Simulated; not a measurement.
# As2TeI2, PBE: a self-consistent calculation at fixed positions

Program: an electronic-structure code (development build), plane waves with its own PAW datasets. The cell is a crystal's, with a point defect. It was generated, and needn't be a real material.

## Input

Lengths are in Å, energies in eV and positions fractional. Keys for the starting density, mixing and convergence are left out.

```yaml
crystal:
  lattice:
    - [7.303248, 0.008172, -0.028034]
    - [0.386584, 5.779288, 3.791293]
    - [-1.1523, -0.976578, 3.783971]
  atoms:
    - { symbol: As, position: [0.720399, 0.525348, 0.511452] }
    - { symbol: As, position: [0.258535, 0.451163, 0.341777] }
    - { symbol: Te, position: [0.883579, 0.780003, 0.07973] }
    - { symbol: I, position: [0.66982, 0.213351, 0.213768] }
    - { symbol: I, position: [0.337336, 0.841162, 0.697484] }
kpoints:
  mp_grid: { grid: [3, 3, 5], shift: [0.0, 0.0, 0.0] }
magnetization:
  spin_polarized: false
scf:
  occupations: { method: gaussian, width: 0.0805 }
  lower_state_search: "off"
hamiltonian:
  pseudopotentials: { kind: paw }
  xc: pbe
basis:
  ecutwfc: 420
```

## Result

- Free energy: -31715.4796 eV per cell, -6343.0959 eV per atom (its zero depends on the PAW datasets)
- Energy extrapolated to zero smearing: -31715.4699 eV per cell
- Valence electrons: 80
- k-points at the start of the run: 23
- Spin: not polarised

Electrons near each atom are the smooth valence density's integral over a sphere (radii in Å: As 1.40, Te 1.40, I 1.40). The spheres may overlap, only waves up to 11 Å⁻¹ are summed, and the values aren't ionic charges.

| Atom | Electrons |
|---|---|
| As 1 | 13.63 |
| As 2 | 13.38 |
| Te 3 | 13.92 |
| I 4 | 15.01 |
| I 5 | 14.96 |

Long-wave Fourier components of the smooth valence density, as its integral over the cell times exp(-iG·r), in electrons:

| h k l | d, Å | Re | Im |
|---|---|---|---|
| 1 0 0 | 6.916 | -7.94 | 9.53 |
| 0 1 0 | 6.543 | -12.0 | 9.87 |
| 1 1 0 | 5.159 | 6.86 | 7.40 |
| 1 -1 0 | 4.430 | -7.63 | -11.3 |
| 1 0 -1 | 3.797 | -2.82 | 11.1 |
| 0 1 1 | 3.781 | -1.33 | 14.3 |
| 1 -1 -1 | 3.708 | -0.52 | 5.63 |
| 0 0 1 | 3.695 | -8.79 | -14.1 |
| 2 0 0 | 3.458 | -30.7 | 8.18 |
| 0 2 0 | 3.272 | -4.99 | 11.4 |
| 2 1 0 | 3.268 | -10.1 | 11.8 |
| 1 2 0 | 3.147 | 16.7 | -9.25 |
| 2 0 -1 | 3.054 | 27.2 | -1.62 |
| 1 1 1 | 3.029 | 25.0 | 17.5 |

This state isn't known to be the ground state.
